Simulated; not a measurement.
# ReAg2Cl6, PBE: a self-consistent calculation at fixed positions

Program: an electronic-structure code (development build), plane waves with its own PAW datasets. The cell is strained, with displaced atoms. It was generated, and needn't be a real material.

## Input

Lengths are in Å, energies in eV and positions fractional. Keys for the starting density, mixing and convergence are left out.

```yaml
crystal:
  lattice:
    - [6.535179, 0.037687, -0.020393]
    - [-3.234952, 5.827349, -0.011408]
    - [-3.274012, 1.908722, 5.689703]
  atoms:
    - { symbol: Re, position: [0.488957, 0.499215, 0.50107] }
    - { symbol: Ag, position: [0.751008, 0.234593, 0.285327] }
    - { symbol: Ag, position: [0.236591, 0.769816, 0.693561] }
    - { symbol: Cl, position: [0.356557, 0.271582, 0.244344] }
    - { symbol: Cl, position: [0.730232, 0.85888, 0.273593] }
    - { symbol: Cl, position: [0.15592, 0.633092, 0.261172] }
    - { symbol: Cl, position: [0.602461, 0.718969, 0.737791] }
    - { symbol: Cl, position: [0.284048, 0.150208, 0.749221] }
    - { symbol: Cl, position: [0.833681, 0.369097, 0.736823] }
kpoints:
  mp_grid: { grid: [4, 3, 3], shift: [0.0, 0.5, 0.5] }
magnetization:
  spin_polarized: false
scf:
  occupations: { method: gaussian, width: 0.0698 }
  lower_state_search: "off"
hamiltonian:
  pseudopotentials: { kind: paw }
  xc: pbe
basis:
  ecutwfc: 420
```

## Result

- Free energy: -32530.1655 eV per cell, -3614.4628 eV per atom (its zero depends on the PAW datasets)
- Energy extrapolated to zero smearing: -32530.1494 eV per cell
- Valence electrons: 95
- k-points at the start of the run: 19
- Spin: not polarised

Electrons near each atom are the smooth valence density's integral over a sphere (radii in Å: Re 1.40, Ag 1.40, Cl 1.28). The spheres may overlap, only waves up to 11 Å⁻¹ are summed, and the values aren't ionic charges.

| Atom | Electrons |
|---|---|
| Re 1 | 13.67 |
| Ag 2 | 17.87 |
| Ag 3 | 17.89 |
| Cl 4 | 6.21 |
| Cl 5 | 6.24 |
| Cl 6 | 6.26 |
| Cl 7 | 6.30 |
| Cl 8 | 6.24 |
| Cl 9 | 6.24 |

Long-wave Fourier components of the smooth valence density, as its integral over the cell times exp(-iG·r), in electrons:

| h k l | d, Å | Re | Im |
|---|---|---|---|
| 0 0 1 | 5.686 | -23.8 | -0.51 |
| 0 1 0 | 5.543 | -11.1 | -0.34 |
| 1 0 0 | 5.419 | -14.5 | -1.54 |
| 1 -1 -1 | 5.389 | -11.2 | -1.13 |
| 0 1 1 | 4.806 | -14.0 | -3.38 |
| 1 0 -1 | 4.777 | -13.7 | 2.20 |
| 1 -1 0 | 4.722 | -14.6 | -0.59 |
| 0 1 -1 | 3.458 | 30.2 | -2.36 |
| 1 -1 -2 | 3.413 | 30.9 | -1.53 |
| 1 0 1 | 3.407 | 30.2 | 1.07 |
| 1 1 0 | 3.364 | 26.7 | 1.23 |
| 1 -2 -1 | 3.331 | 23.7 | 0.31 |
| 2 -1 -1 | 3.267 | 25.9 | 1.61 |
| 1 0 -2 | 2.943 | 7.04 | -1.65 |

This state isn't known to be the ground state.
